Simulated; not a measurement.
# LaCo2Hf2, r2SCAN: a self-consistent calculation at fixed positions

Program: an electronic-structure code (development build), plane waves with its own PAW datasets. The cell is a known structure type with other elements put in, at an estimated volume. It was generated, and needn't be a real material.

## Input

Lengths are in Å, energies in eV and positions fractional. Keys for the starting density, mixing and convergence are left out.

```yaml
crystal:
  lattice:
    - [0.0, 4.058153, 0.0]
    - [4.058153, 0.0, 0.0]
    - [2.029076, 2.029076, -5.732396]
  atoms:
    - { symbol: La, position: [0.0, 0.0, 0.0] }
    - { symbol: Co, position: [0.75, 0.25, 0.5] }
    - { symbol: Co, position: [0.25, 0.75, 0.5] }
    - { symbol: Hf, position: [0.375, 0.375, 0.25] }
    - { symbol: Hf, position: [0.625, 0.625, 0.75] }
kpoints:
  mp_grid: { grid: [5, 5, 3], shift: [0.0, 0.0, 0.0] }
magnetization:
  spin_polarized: false
scf:
  occupations: { method: tetrahedron }
  lower_state_search: "off"
hamiltonian:
  pseudopotentials: { kind: paw }
  xc: r2scan
basis:
  ecutwfc: 500
```

## Result

- Free energy: -47992.1065 eV per cell, -9598.4213 eV per atom (its zero depends on the PAW datasets)
- Valence electrons: 97
- k-points at the start of the run: 24
- Spin: not polarised

Electrons near each atom are the smooth valence density's integral over a sphere (radii in Å: La 1.40, Co 1.39, Hf 1.40). The spheres may overlap, only waves up to 11 Å⁻¹ are summed, and the values aren't ionic charges.

| Atom | Electrons |
|---|---|
| La 1 | 8.37 |
| Co 2 | 16.88 |
| Co 3 | 16.88 |
| Hf 4 | 24.30 |
| Hf 5 | 24.30 |

Long-wave Fourier components of the smooth valence density, as its integral over the cell times exp(-iG·r), in electrons:

| h k l | d, Å | Re | Im |
|---|---|---|---|
| 0 0 1 | 5.732 | -23.1 | 0.00 |
| 0 1 0 | 3.826 | -22.5 | 0.00 |
| 0 1 1 | 3.826 | -22.5 | 0.00 |
| 1 0 0 | 3.826 | -22.5 | 0.00 |
| 1 0 1 | 3.826 | -22.5 | 0.00 |
| 1 1 1 | 2.869 | 12.7 | 0.00 |
| 1 -1 0 | 2.869 | 12.7 | 0.00 |
| 0 0 2 | 2.866 | -5.27 | 0.00 |
| 0 1 2 | 2.782 | 26.8 | 0.00 |
| 1 0 2 | 2.782 | 26.8 | 0.00 |
| 0 1 -1 | 2.782 | 26.8 | 0.00 |
| 1 0 -1 | 2.782 | 26.8 | 0.00 |
| 1 1 0 | 2.566 | 25.9 | 0.00 |
| 1 1 2 | 2.566 | 25.9 | 0.00 |

This state isn't known to be the ground state.
